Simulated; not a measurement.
# YbRu3B2, PBE: a self-consistent calculation at fixed positions

Program: an electronic-structure code (development build), plane waves with its own PAW datasets. The cell is a known structure type with other elements put in, then strained and with its atoms displaced. It was generated, and needn't be a real material.

## Input

Lengths are in Å, energies in eV and positions fractional. Keys for the starting density, mixing and convergence are left out.

```yaml
crystal:
  lattice:
    - [5.316255, 0.013365, -0.062879]
    - [-2.646553, 4.661882, -0.060167]
    - [-0.034517, -0.058067, 2.934717]
  atoms:
    - { symbol: Yb, position: [0.953212, 0.954601, 0.940972] }
    - { symbol: Ru, position: [0.503951, 0.005294, 0.456418] }
    - { symbol: Ru, position: [0.500715, 0.501015, 0.475296] }
    - { symbol: Ru, position: [0.991487, 0.525067, 0.443608] }
    - { symbol: B, position: [0.264127, 0.647901, 0.991633] }
    - { symbol: B, position: [0.668301, 0.339559, 0.998848] }
kpoints:
  mp_grid: { grid: [4, 4, 6], shift: [0.5, 0.0, 0.0] }
magnetization:
  spin_polarized: false
scf:
  occupations: { method: fermi_dirac, width: 0.1225 }
  lower_state_search: "off"
hamiltonian:
  pseudopotentials: { kind: paw }
  xc: pbe
basis:
  ecutwfc: 420
```

## Result

- Free energy: -31743.4926 eV per cell, -5290.5821 eV per atom (its zero depends on the PAW datasets)
- Energy extrapolated to zero smearing: -31743.3254 eV per cell
- Valence electrons: 78
- k-points at the start of the run: 48
- Spin: not polarised

Electrons near each atom are the smooth valence density's integral over a sphere (radii in Å: Yb 1.40, Ru 1.40, B 1.15). The spheres may overlap, only waves up to 11 Å⁻¹ are summed, and the values aren't ionic charges.

| Atom | Electrons |
|---|---|
| Yb 1 | 22.33 |
| Ru 2 | 15.63 |
| Ru 3 | 15.66 |
| Ru 4 | 16.16 |
| B 5 | 3.55 |
| B 6 | 3.55 |

Long-wave Fourier components of the smooth valence density, as its integral over the cell times exp(-iG·r), in electrons:

| h k l | d, Å | Re | Im |
|---|---|---|---|
| 0 1 0 | 4.666 | 4.10 | 7.24 |
| 1 0 0 | 4.627 | 5.08 | 6.61 |
| 1 -1 0 | 4.610 | 4.86 | -3.07 |
| 0 0 1 | 2.932 | -9.52 | -1.43 |
| 1 1 0 | 2.690 | 6.17 | 10.3 |
| 1 -2 0 | 2.680 | 7.59 | -1.19 |
| 2 -1 0 | 2.658 | 8.00 | 3.03 |
| 0 1 -1 | 2.528 | 20.7 | -4.15 |
| 1 0 -1 | 2.523 | 21.8 | -2.52 |
| 1 -1 -1 | 2.475 | 19.9 | -7.30 |
| 1 -1 1 | 2.473 | 18.5 | 10.3 |
| 0 1 1 | 2.440 | 17.9 | 9.42 |
| 1 0 1 | 2.433 | 18.6 | 8.59 |
| 0 2 0 | 2.333 | 32.3 | 4.50 |

This state isn't known to be the ground state.
